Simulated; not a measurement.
# Li2Au2, a composed functional: a self-consistent calculation at fixed positions

Program: an electronic-structure code (development build), plane waves with its own PAW datasets. The cell is a known structure type with other elements put in, at an estimated volume. It was generated, and needn't be a real material.

## Input

Lengths are in Å, energies in eV and positions fractional. Keys for the starting density, mixing and convergence are left out.

```yaml
crystal:
  lattice:
    - [0.0, 3.266585, 3.266585]
    - [3.266585, 0.0, 3.266585]
    - [3.266585, 3.266585, 0.0]
  atoms:
    - { symbol: Li, position: [0.0, 0.0, 0.0] }
    - { symbol: Li, position: [0.25, 0.25, 0.25] }
    - { symbol: Au, position: [0.5, 0.5, 0.5] }
    - { symbol: Au, position: [0.75, 0.75, 0.75] }
kpoints:
  mp_grid: { grid: [5, 5, 5], shift: [0.0, 0.0, 0.0] }
magnetization:
  spin_polarized: false
scf:
  occupations: { method: fermi_dirac }
  lower_state_search: "off"
hamiltonian:
  pseudopotentials: { kind: paw }
  xc:
    exchange: { pbe: { weight: 1.0, kappa: 1.148, mu: 0.1312 } }
    correlation: lda
basis:
  ecutwfc: 420
```

## Result

- Free energy: -26614.5312 eV per cell, -6653.6328 eV per atom (its zero depends on the PAW datasets)
- Energy extrapolated to zero smearing: -26614.5134 eV per cell
- Valence electrons: 44
- k-points at the start of the run: 10
- Spin: not polarised

Electrons near each atom are the smooth valence density's integral over a sphere (radii in Å: Li 1.40, Au 1.40). The spheres may overlap, only waves up to 11 Å⁻¹ are summed, and the values aren't ionic charges.

| Atom | Electrons |
|---|---|
| Li 1 | 2.60 |
| Li 2 | 2.60 |
| Au 3 | 17.85 |
| Au 4 | 17.85 |

Long-wave Fourier components of the smooth valence density, as its integral over the cell times exp(-iG·r), in electrons:

| h k l | d, Å | Re | Im |
|---|---|---|---|
| 0 0 1 | 3.772 | -11.8 | 11.8 |
| 0 1 0 | 3.772 | -11.8 | 11.8 |
| 1 0 0 | 3.772 | -11.8 | 11.8 |
| 1 1 1 | 3.772 | -11.8 | -11.8 |
| 0 1 -1 | 2.310 | 20.7 | 0.00 |
| 1 0 -1 | 2.310 | 20.7 | 0.00 |
| 1 1 2 | 2.310 | 20.7 | 0.00 |
| 1 2 1 | 2.310 | 20.7 | 0.00 |
| 1 -1 0 | 2.310 | 20.7 | 0.00 |
| 2 1 1 | 2.310 | 20.7 | 0.00 |
| 1 1 -1 | 1.970 | -5.39 | 5.39 |
| 1 2 0 | 1.970 | -5.39 | -5.39 |
| 2 1 0 | 1.970 | -5.39 | -5.39 |
| 2 2 1 | 1.970 | -5.39 | 5.39 |

This state isn't known to be the ground state.
